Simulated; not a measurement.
# Sn2Y2Se2, a composed functional: a self-consistent calculation at fixed positions

Program: an electronic-structure code (development build), plane waves with its own PAW datasets. The cell is a known structure type with other elements put in, at an estimated volume. It was generated, and needn't be a real material.

## Input

Lengths are in Å, energies in eV and positions fractional. Keys for the starting density, mixing and convergence are left out.

```yaml
crystal:
  lattice:
    - [2.396317, 4.150542, 0.0]
    - [-2.396317, 4.150542, 0.0]
    - [0.0, 0.0, 7.622515]
  atoms:
    - { symbol: Sn, position: [0.6667, 0.6666, 0.47249] }
    - { symbol: Sn, position: [0.3334, 0.3333, 0.97249] }
    - { symbol: "Y", position: [0.0, 0.0, 0.2498] }
    - { symbol: "Y", position: [0.0, 0.0, 0.7498] }
    - { symbol: Se, position: [0.6667, 0.6666, 0.07] }
    - { symbol: Se, position: [0.3334, 0.3333, 0.57] }
kpoints:
  mp_grid: { grid: [4, 4, 3], shift: [0.0, 0.0, 0.0] }
magnetization:
  spin_polarized: false
scf:
  occupations: { method: fermi_dirac }
  lower_state_search: "off"
hamiltonian:
  pseudopotentials: { kind: paw }
  xc: { exchange: r2scan, correlation: pbe }
basis:
  ecutwfc: 500
```

## Result

- Free energy: -30752.6545 eV per cell, -5125.4424 eV per atom (its zero depends on the PAW datasets)
- Energy extrapolated to zero smearing: -30752.5943 eV per cell
- Valence electrons: 82
- k-points at the start of the run: 17
- Spin: not polarised

Electrons near each atom are the smooth valence density's integral over a sphere (radii in Å: Sn 1.40, Y 1.40, Se 1.40). The spheres may overlap, only waves up to 11 Å⁻¹ are summed, and the values aren't ionic charges.

| Atom | Electrons |
|---|---|
| Sn 1 | 12.27 |
| Sn 2 | 12.27 |
| Y 3 | 8.81 |
| Y 4 | 8.81 |
| Se 5 | 15.10 |
| Se 6 | 15.10 |

Long-wave Fourier components of the smooth valence density, as its integral over the cell times exp(-iG·r), in electrons:

| h k l | d, Å | Re | Im |
|---|---|---|---|
| 0 1 0 | 4.151 | -9.05 | -0.01 |
| 1 0 0 | 4.151 | -9.05 | 0.01 |
| 1 1 0 | 4.151 | -9.04 | 0.00 |
| 0 0 2 | 3.811 | 21.1 | -12.6 |
| 0 1 1 | 3.645 | 11.8 | 2.92 |
| 0 1 -1 | 3.645 | -11.8 | 2.92 |
| 1 0 1 | 3.645 | 11.8 | 2.92 |
| 1 0 -1 | 3.645 | -11.8 | 2.92 |
| 1 1 1 | 3.645 | -11.8 | -2.92 |
| 1 1 -1 | 3.645 | 11.8 | -2.92 |
| 0 1 2 | 2.807 | -23.4 | 5.36 |
| 0 1 -2 | 2.807 | -23.4 | -5.37 |
| 1 0 2 | 2.807 | -23.4 | 5.37 |
| 1 0 -2 | 2.807 | -23.4 | -5.36 |

This state isn't known to be the ground state.
